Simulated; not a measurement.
# Hg2Br6Cs2, PBE: a self-consistent calculation at fixed positions

Program: an electronic-structure code (development build), plane waves with its own PAW datasets. The cell is a known structure type with other elements put in, at an estimated volume. It was generated, and needn't be a real material.

## Input

Lengths are in Å, energies in eV and positions fractional. Keys for the starting density, mixing and convergence are left out.

```yaml
crystal:
  lattice:
    - [3.856507, 6.679665, 0.0]
    - [-3.856507, 6.679665, 0.0]
    - [0.0, 0.0, 6.600307]
  atoms:
    - { symbol: Hg, position: [0.0, 0.0, 0.0] }
    - { symbol: Hg, position: [0.0, 0.0, 0.5] }
    - { symbol: Br, position: [0.153, 0.153, 0.25] }
    - { symbol: Br, position: [0.847, 0.306, 0.75] }
    - { symbol: Br, position: [0.694, 0.153, 0.25] }
    - { symbol: Br, position: [0.847, 0.847, 0.75] }
    - { symbol: Br, position: [0.153, 0.694, 0.25] }
    - { symbol: Br, position: [0.306, 0.847, 0.75] }
    - { symbol: Cs, position: [0.3333, 0.3334, 0.75] }
    - { symbol: Cs, position: [0.6666, 0.6667, 0.25] }
kpoints:
  mp_grid: { grid: [3, 3, 3], shift: [0.0, 0.0, 0.0] }
magnetization:
  spin_polarized: false
scf:
  occupations: { method: fermi_dirac, width: 0.1392 }
  lower_state_search: "off"
hamiltonian:
  pseudopotentials: { kind: paw }
  xc: pbe
basis:
  ecutwfc: 420
```

## Result

- Free energy: -55675.7039 eV per cell, -5567.5704 eV per atom (its zero depends on the PAW datasets)
- Energy extrapolated to zero smearing: -55675.7038 eV per cell
- Valence electrons: 100
- k-points at the start of the run: 8
- Spin: not polarised

Electrons near each atom are the smooth valence density's integral over a sphere (radii in Å: Hg 1.40, Br 1.40, Cs 1.40). The spheres may overlap, only waves up to 11 Å⁻¹ are summed, and the values aren't ionic charges.

| Atom | Electrons |
|---|---|
| Hg 1 | 18.71 |
| Hg 2 | 18.71 |
| Br 3 | 6.17 |
| Br 4 | 6.17 |
| Br 5 | 6.17 |
| Br 6 | 6.17 |
| Br 7 | 6.17 |
| Br 8 | 6.17 |
| Cs 9 | 6.67 |
| Cs 10 | 6.67 |

Long-wave Fourier components of the smooth valence density, as the integral over the cell of the density times exp(-iG·r), in electrons:

| h k l | d, Å | Re | Im |
|---|---|---|---|
| 0 1 0 | 6.680 | 38.4 | 0.00 |
| 1 0 0 | 6.680 | 38.4 | 0.00 |
| 1 1 0 | 6.680 | 38.4 | 0.00 |
| 0 1 1 | 4.695 | 2.51 | 0.00 |
| 0 1 -1 | 4.695 | -2.51 | 0.00 |
| 1 0 1 | 4.695 | 2.51 | 0.00 |
| 1 0 -1 | 4.695 | -2.51 | 0.00 |
| 1 1 1 | 4.695 | -2.51 | 0.00 |
| 1 1 -1 | 4.695 | 2.51 | 0.00 |
| 1 -1 0 | 3.857 | 30.6 | 0.01 |
| 1 2 0 | 3.857 | 30.6 | 0.00 |
| 2 1 0 | 3.857 | 30.6 | 0.00 |
| 0 2 0 | 3.340 | 13.4 | 0.00 |
| 2 0 0 | 3.340 | 13.4 | 0.00 |

This state isn't known to be the ground state.
